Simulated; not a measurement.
# S4Tl3Ta, r2SCAN: a self-consistent calculation at fixed positions

Program: an electronic-structure code (development build), plane waves with its own PAW datasets. The cell is a slab in vacuum. It was generated, and needn't be a real material.

## Input

Lengths are in Å, energies in eV and positions fractional. Keys for the starting density, mixing and convergence are left out.

```yaml
crystal:
  lattice:
    - [6.581296, 0.0, 0.0]
    - [-2.153672, -6.18504, 0.0]
    - [0.0, 0.0, 16.137281]
  atoms:
    - { symbol: S, position: [0.26461, 0.270379, 0.058645] }
    - { symbol: S, position: [0.751112, 0.744875, 0.151642] }
    - { symbol: S, position: [0.236752, 0.57505, 0.278545] }
    - { symbol: S, position: [0.558108, 0.215435, 0.260039] }
    - { symbol: Tl, position: [0.082149, 0.071998, 0.256839] }
    - { symbol: Tl, position: [0.347431, 0.856363, 0.099027] }
    - { symbol: Tl, position: [0.833187, 0.346844, 0.098841] }
    - { symbol: Ta, position: [0.600546, 0.591213, 0.276697] }
kpoints:
  mp_grid: { grid: [3, 3, 1], shift: [0.5, 0.0, 0.0] }
magnetization:
  spin_polarized: false
scf:
  occupations: { method: fermi_dirac }
  lower_state_search: "off"
hamiltonian:
  pseudopotentials: { kind: paw }
  xc: r2scan
basis:
  ecutwfc: 500
```

## Result

- Free energy: -47943.9714 eV per cell, -5992.9964 eV per atom (its zero depends on the PAW datasets)
- Energy extrapolated to zero smearing: -47943.8796 eV per cell
- Valence electrons: 76
- k-points at the start of the run: 5
- Spin: not polarised

Electrons near each atom are the smooth valence density's integral over a sphere (radii in Å: S 1.32, Tl 1.40, Ta 1.40). The spheres may overlap, only waves up to 11 Å⁻¹ are summed, and the values aren't ionic charges.

| Atom | Electrons |
|---|---|
| S 1 | 5.02 |
| S 2 | 5.31 |
| S 3 | 5.24 |
| S 4 | 5.24 |
| Tl 5 | 11.14 |
| Tl 6 | 11.13 |
| Tl 7 | 11.14 |
| Ta 8 | 11.05 |

Long-wave Fourier components of the smooth valence density, as its integral over the cell times exp(-iG·r), in electrons:

| h k l | d, Å | Re | Im |
|---|---|---|---|
| 0 0 1 | 16.137 | 25.5 | -58.2 |
| 0 0 2 | 8.069 | -23.1 | -23.6 |
| 1 0 0 | 6.215 | -4.69 | -2.15 |
| 0 1 0 | 6.185 | -2.85 | -2.31 |
| 1 0 1 | 5.800 | 0.20 | 2.40 |
| 1 0 -1 | 5.800 | 0.01 | -5.27 |
| 0 1 1 | 5.775 | 1.59 | -0.61 |
| 0 1 -1 | 5.775 | 1.19 | -5.31 |
| 0 0 3 | 5.379 | 1.00 | 2.45 |
| 1 -1 0 | 5.351 | 4.24 | -2.56 |
| 1 -1 1 | 5.079 | -12.6 | -9.88 |
| 1 -1 -1 | 5.079 | -8.45 | 7.00 |
| 1 0 2 | 4.924 | 3.74 | -3.72 |
| 1 0 -2 | 4.924 | 0.40 | -1.47 |

This state isn't known to be the ground state.
